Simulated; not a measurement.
# Hf2Pt4, r2SCAN: a self-consistent calculation at fixed positions

Program: an electronic-structure code (development build), plane waves with its own PAW datasets. The cell is a known structure type with other elements put in, then strained and with its atoms displaced. It was generated, and needn't be a real material.

## Input

Lengths are in Å, energies in eV and positions fractional. Keys for the starting density, mixing and convergence are left out.

```yaml
crystal:
  lattice:
    - [-0.013363, 3.66745, 3.660747]
    - [3.639191, 0.021355, 3.626029]
    - [3.680072, 3.673614, -0.019527]
  atoms:
    - { symbol: Hf, position: [0.992038, 0.987594, 0.030175] }
    - { symbol: Hf, position: [0.245435, 0.284594, 0.222935] }
    - { symbol: Pt, position: [0.596686, 0.597643, 0.641268] }
    - { symbol: Pt, position: [0.117574, 0.626484, 0.64695] }
    - { symbol: Pt, position: [0.591094, 0.65335, 0.136261] }
    - { symbol: Pt, position: [0.618293, 0.13981, 0.600539] }
kpoints:
  mp_grid: { grid: [4, 4, 4], shift: [0.0, 0.5, 0.5] }
magnetization:
  spin_polarized: false
scf:
  occupations: { method: fermi_dirac }
  lower_state_search: "off"
hamiltonian:
  pseudopotentials: { kind: paw }
  xc: r2scan
basis:
  ecutwfc: 500
```

## Result

- Free energy: -81617.2772 eV per cell, -13602.8795 eV per atom (its zero depends on the PAW datasets)
- Energy extrapolated to zero smearing: -81617.2453 eV per cell
- Valence electrons: 124
- k-points at the start of the run: 32
- Spin: not polarised

Electrons near each atom are the smooth valence density's integral over a sphere (radii in Å: Hf 1.40, Pt 1.40). The spheres may overlap, only waves up to 11 Å⁻¹ are summed, and the values aren't ionic charges.

| Atom | Electrons |
|---|---|
| Hf 1 | 23.88 |
| Hf 2 | 23.94 |
| Pt 3 | 17.56 |
| Pt 4 | 17.49 |
| Pt 5 | 17.45 |
| Pt 6 | 17.49 |

Long-wave Fourier components of the smooth valence density, as its integral over the cell times exp(-iG·r), in electrons:

| h k l | d, Å | Re | Im |
|---|---|---|---|
| 0 0 1 | 4.251 | 4.78 | -4.92 |
| 1 0 0 | 4.242 | -1.62 | -4.29 |
| 1 1 1 | 4.221 | -1.34 | 2.45 |
| 0 1 0 | 4.189 | -3.80 | -0.13 |
| 0 1 1 | 3.666 | 1.24 | -1.52 |
| 1 0 1 | 3.660 | 2.96 | -6.50 |
| 1 1 0 | 3.653 | 5.14 | 6.92 |
| 1 0 -1 | 2.607 | 30.7 | -1.35 |
| 1 1 2 | 2.600 | 30.0 | -1.69 |
| 2 1 1 | 2.591 | 31.6 | -0.39 |
| 1 -1 0 | 2.580 | 29.8 | 5.17 |
| 0 1 -1 | 2.580 | 29.1 | 5.25 |
| 1 2 1 | 2.569 | 30.8 | -10.2 |
| 0 1 2 | 2.222 | 26.2 | 15.3 |

This state isn't known to be the ground state.
